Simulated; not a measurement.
# B2I2O2, a composed functional: a self-consistent calculation at fixed positions

Program: an electronic-structure code (development build), plane waves with its own PAW datasets. The cell is a known structure type with other elements put in, at an estimated volume, with no exact symmetry. It was generated, and needn't be a real material.

## Input

Lengths are in Å, energies in eV and positions fractional. Keys for the starting density, mixing and convergence are left out.

```yaml
crystal:
  lattice:
    - [3.48369147, -0.00040624, -0.00054538]
    - [-0.00040624, 3.47257052, -0.00436814]
    - [-0.00129795, -0.01040189, 8.28898389]
  atoms:
    - { symbol: B, position: [0.744598, 0.725994, 0.38286] }
    - { symbol: B, position: [0.279699, 0.253559, 0.618547] }
    - { symbol: I, position: [0.246204, 0.264528, 0.17277] }
    - { symbol: I, position: [0.779099, 0.741082, 0.830406] }
    - { symbol: O, position: [0.736401, 0.250677, 0.514874] }
    - { symbol: O, position: [0.227794, 0.775092, 0.487708] }
kpoints:
  mp_grid: { grid: [5, 5, 2], shift: [0.0, 0.5, 0.0] }
magnetization:
  spin_polarized: false
scf:
  occupations: { method: fermi_dirac }
  lower_state_search: "off"
hamiltonian:
  pseudopotentials: { kind: paw }
  xc: { exchange: { rpw86: 0.63, rpbe: 0.37 }, correlation: lyp }
basis:
  ecutwfc: 420
```

## Result

- Free energy: -16541.7389 eV per cell, -2756.9565 eV per atom (its zero depends on the PAW datasets)
- Energy extrapolated to zero smearing: -16541.6811 eV per cell
- Valence electrons: 52
- k-points at the start of the run: 26
- Spin: not polarised

Electrons near each atom are the smooth valence density's integral over a sphere (radii in Å: B 1.15, I 1.40, O 0.95). The spheres may overlap, only waves up to 11 Å⁻¹ are summed, and the values aren't ionic charges.

| Atom | Electrons |
|---|---|
| B 1 | 2.11 |
| B 2 | 2.15 |
| I 3 | 14.99 |
| I 4 | 14.99 |
| O 5 | 5.53 |
| O 6 | 5.52 |

Long-wave Fourier components of the smooth valence density, as its integral over the cell times exp(-iG·r), in electrons:

| h k l | d, Å | Re | Im |
|---|---|---|---|
| 0 0 1 | 8.289 | -0.48 | -0.04 |
| 0 0 2 | 4.144 | -3.44 | 0.11 |
| 1 0 0 | 3.484 | 2.27 | -0.13 |
| 0 1 0 | 3.473 | -1.20 | -0.05 |
| 1 0 -1 | 3.212 | 18.7 | -1.22 |
| 1 0 1 | 3.211 | -16.7 | 1.33 |
| 0 1 -1 | 3.206 | 14.9 | -0.13 |
| 0 1 1 | 3.200 | -17.4 | 0.64 |
| 0 0 3 | 2.763 | -25.4 | 0.74 |
| 1 0 -2 | 2.667 | 14.6 | -1.07 |
| 1 0 2 | 2.666 | -16.2 | 1.88 |
| 0 1 -2 | 2.665 | 19.5 | 0.02 |
| 0 1 2 | 2.659 | -16.8 | 0.53 |
| 1 -1 0 | 2.460 | 10.4 | -2.68 |

This state isn't known to be the ground state.
